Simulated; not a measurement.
# In2N2Ho6, a composed functional: a self-consistent calculation at fixed positions

Program: an electronic-structure code (development build), plane waves with its own PAW datasets. The cell is disordered. It was generated, and needn't be a real material.

## Input

Lengths are in Å, energies in eV and positions fractional. Keys for the starting density, mixing and convergence are left out.

```yaml
crystal:
  lattice:
    - [5.641842, 0.43017, -0.405906]
    - [-0.217113, 6.328095, -0.802254]
    - [0.268408, 0.247358, 6.073917]
  atoms:
    - { symbol: In, position: [0.959797, 0.591462, 0.587694] }
    - { symbol: In, position: [0.799506, 0.260835, 0.691483] }
    - { symbol: "N", position: [0.220021, 0.174235, 0.634721] }
    - { symbol: "N", position: [0.490394, 0.168263, 0.503553] }
    - { symbol: Ho, position: [0.682013, 0.885215, 0.856484] }
    - { symbol: Ho, position: [0.621196, 0.322002, 0.119434] }
    - { symbol: Ho, position: [0.183434, 0.635949, 0.073238] }
    - { symbol: Ho, position: [0.133729, 0.120827, 0.016864] }
    - { symbol: Ho, position: [0.802058, 0.927326, 0.35367] }
    - { symbol: Ho, position: [0.446312, 0.554091, 0.548058] }
kpoints:
  mp_grid: { grid: [3, 3, 3], shift: [0.0, 0.5, 0.5] }
magnetization:
  spin_polarized: false
scf:
  occupations: { method: cold, width: 0.0552 }
  lower_state_search: "off"
hamiltonian:
  pseudopotentials: { kind: paw }
  xc: { exchange: { slater: 0.73, rpbe: 0.27 }, correlation: pbesol }
basis:
  ecutwfc: 420
```

## Result

- Free energy: -78371.0405 eV per cell, -7837.1040 eV per atom (its zero depends on the PAW datasets)
- Energy extrapolated to zero smearing: -78371.0362 eV per cell
- Valence electrons: 162
- k-points at the start of the run: 14
- Spin: not polarised

Electrons near each atom are the smooth valence density's integral over a sphere (radii in Å: In 1.40, N 1.02, Ho 1.40). The spheres may overlap, only waves up to 11 Å⁻¹ are summed, and the values aren't ionic charges.

| Atom | Electrons |
|---|---|
| In 1 | 11.88 |
| In 2 | 12.02 |
| N 3 | 4.46 |
| N 4 | 4.64 |
| Ho 5 | 19.23 |
| Ho 6 | 19.18 |
| Ho 7 | 19.07 |
| Ho 8 | 19.16 |
| Ho 9 | 19.21 |
| Ho 10 | 19.20 |

Long-wave Fourier components of the smooth valence density, as the integral over the cell of the density times exp(-iG·r), in electrons:

| h k l | d, Å | Re | Im |
|---|---|---|---|
| 0 1 0 | 6.351 | 0.43 | -1.98 |
| 0 0 1 | 6.061 | 9.96 | 2.35 |
| 1 0 0 | 5.664 | -2.14 | 18.7 |
| 0 1 -1 | 4.585 | 16.0 | -7.54 |
| 1 1 0 | 4.333 | 15.7 | 27.9 |
| 0 1 1 | 4.208 | 13.2 | -10.5 |
| 1 0 -1 | 4.181 | 14.8 | -12.7 |
| 1 -1 0 | 4.129 | 11.1 | 15.7 |
| 1 0 1 | 4.097 | 5.35 | -16.3 |
| 1 1 -1 | 3.655 | -16.5 | 9.42 |
| 1 -1 1 | 3.479 | -20.1 | -7.07 |
| 1 1 1 | 3.408 | 20.0 | -22.4 |
| 1 -1 -1 | 3.349 | 2.14 | -3.65 |
| 0 2 0 | 3.175 | 3.20 | -12.7 |

This state isn't known to be the ground state. Spin polarisation was switched off, and a magnetic state may lie much lower.
